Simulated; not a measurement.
# Li2S2H2, r2SCAN: a self-consistent calculation at fixed positions

Program: an electronic-structure code (development build), plane waves with its own PAW datasets. The cell is strained, with displaced atoms. It was generated, and needn't be a real material.

## Input

Lengths are in Å, energies in eV and positions fractional. Keys for the starting density, mixing and convergence are left out.

```yaml
crystal:
  lattice:
    - [-6.372397, 0.082233, -0.059716]
    - [0.064265, -2.799321, 2.794957]
    - [-0.010776, 2.899508, 2.897027]
  atoms:
    - { symbol: Li, position: [0.499654, 0.488262, 0.504621] }
    - { symbol: Li, position: [0.99494, 0.510124, 0.519897] }
    - { symbol: S, position: [0.254434, 0.499108, 0.009192] }
    - { symbol: S, position: [0.750168, 0.015324, 0.478349] }
    - { symbol: H, position: [0.75814, 0.968333, 0.136474] }
    - { symbol: H, position: [0.247487, 0.130572, 0.997388] }
kpoints:
  mp_grid: { grid: [3, 5, 5], shift: [0.0, 0.5, 0.5] }
magnetization:
  spin_polarized: false
scf:
  occupations: { method: fermi_dirac }
  lower_state_search: "off"
hamiltonian:
  pseudopotentials: { kind: paw }
  xc: r2scan
basis:
  ecutwfc: 500
```

## Result

- Free energy: -2258.7392 eV per cell, -376.4565 eV per atom (its zero depends on the PAW datasets)
- Energy extrapolated to zero smearing: -2258.7392 eV per cell
- Valence electrons: 20
- k-points at the start of the run: 38
- Spin: not polarised

Electrons near each atom are the smooth valence density's integral over a sphere (radii in Å: Li 1.40, S 1.32, H 0.66). The spheres may overlap, only waves up to 11 Å⁻¹ are summed, and the values aren't ionic charges.

| Atom | Electrons |
|---|---|
| Li 1 | 2.63 |
| Li 2 | 2.61 |
| S 3 | 5.41 |
| S 4 | 5.47 |
| H 5 | 0.69 |
| H 6 | 0.65 |

Long-wave Fourier components of the smooth valence density, as its integral over the cell times exp(-iG·r), in electrons:

| h k l | d, Å | Re | Im |
|---|---|---|---|
| 1 0 0 | 6.370 | -0.09 | 0.07 |
| 0 0 1 | 4.099 | -3.13 | -1.03 |
| 0 1 0 | 3.954 | -3.14 | -0.83 |
| 1 0 1 | 3.455 | 0.76 | -6.70 |
| 1 0 -1 | 3.439 | -0.86 | -7.00 |
| 1 -1 0 | 3.409 | 0.50 | 6.38 |
| 1 1 0 | 3.312 | -0.22 | 6.62 |
| 2 0 0 | 3.185 | -3.12 | 0.34 |
| 0 1 -1 | 2.847 | -0.57 | 0.76 |
| 0 1 1 | 2.844 | -0.56 | -1.07 |
| 1 -1 1 | 2.626 | 1.60 | 0.08 |
| 1 -1 -1 | 2.616 | -0.08 | 0.49 |
| 1 1 1 | 2.579 | 0.17 | -0.32 |
| 1 1 -1 | 2.574 | -1.42 | -0.01 |

This state isn't known to be the ground state.
